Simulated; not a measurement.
# H2Pd2, r2SCAN: a self-consistent calculation at fixed positions

Program: an electronic-structure code (development build), plane waves with its own PAW datasets. The cell is strained, with displaced atoms. It was generated, and needn't be a real material.

## Input

Lengths are in Å, energies in eV and positions fractional. Keys for the starting density, mixing and convergence are left out.

```yaml
crystal:
  lattice:
    - [-1.990544, 4.014213, 2.085532]
    - [1.992077, -0.015383, 2.117831]
    - [1.963678, 1.987166, 0.013016]
  atoms:
    - { symbol: H, position: [0.051573, 0.955546, 0.022043] }
    - { symbol: H, position: [0.476901, 0.463646, 0.098998] }
    - { symbol: Pd, position: [0.242751, 0.8132, 0.48578] }
    - { symbol: Pd, position: [0.757977, 0.255122, 0.58754] }
kpoints:
  mp_grid: { grid: [4, 7, 8], shift: [0.0, 0.5, 0.5] }
magnetization:
  spin_polarized: false
scf:
  occupations: { method: gaussian, width: 0.0168 }
  lower_state_search: "off"
hamiltonian:
  pseudopotentials: { kind: paw }
  xc: r2scan
basis:
  ecutwfc: 500
```

## Result

- Free energy: -14003.3775 eV per cell, -3500.8444 eV per atom (its zero depends on the PAW datasets)
- Energy extrapolated to zero smearing: -14003.3774 eV per cell
- Valence electrons: 38
- k-points at the start of the run: 112
- Spin: not polarised

Electrons near each atom are the smooth valence density's integral over a sphere (radii in Å: H 0.66, Pd 1.40). The spheres may overlap, only waves up to 11 Å⁻¹ are summed, and the values aren't ionic charges.

| Atom | Electrons |
|---|---|
| H 1 | 0.70 |
| H 2 | 0.63 |
| Pd 3 | 17.67 |
| Pd 4 | 17.44 |

Long-wave Fourier components of the smooth valence density, as the integral over the cell of the density times exp(-iG·r), in electrons:

| h k l | d, Å | Re | Im |
|---|---|---|---|
| 1 0 0 | 4.675 | 1.40 | -0.34 |
| 0 1 0 | 2.524 | 3.55 | -0.77 |
| 1 0 1 | 2.409 | -6.65 | 1.56 |
| 0 1 1 | 2.399 | 2.38 | -0.84 |
| 1 -1 0 | 2.362 | -16.7 | -4.17 |
| 2 0 0 | 2.337 | -17.4 | -0.09 |
| 1 1 1 | 2.337 | -15.3 | 7.59 |
| 0 0 1 | 2.317 | -15.9 | 3.57 |
| 1 1 0 | 2.103 | 16.3 | -3.27 |
| 2 0 1 | 2.001 | 13.9 | -3.58 |
| 1 -1 -1 | 1.977 | 13.8 | 6.24 |
| 2 1 1 | 1.876 | -2.83 | 1.19 |
| 1 0 -1 | 1.851 | 3.55 | 0.47 |
| 2 -1 0 | 1.847 | -3.66 | -1.09 |

This state isn't known to be the ground state.
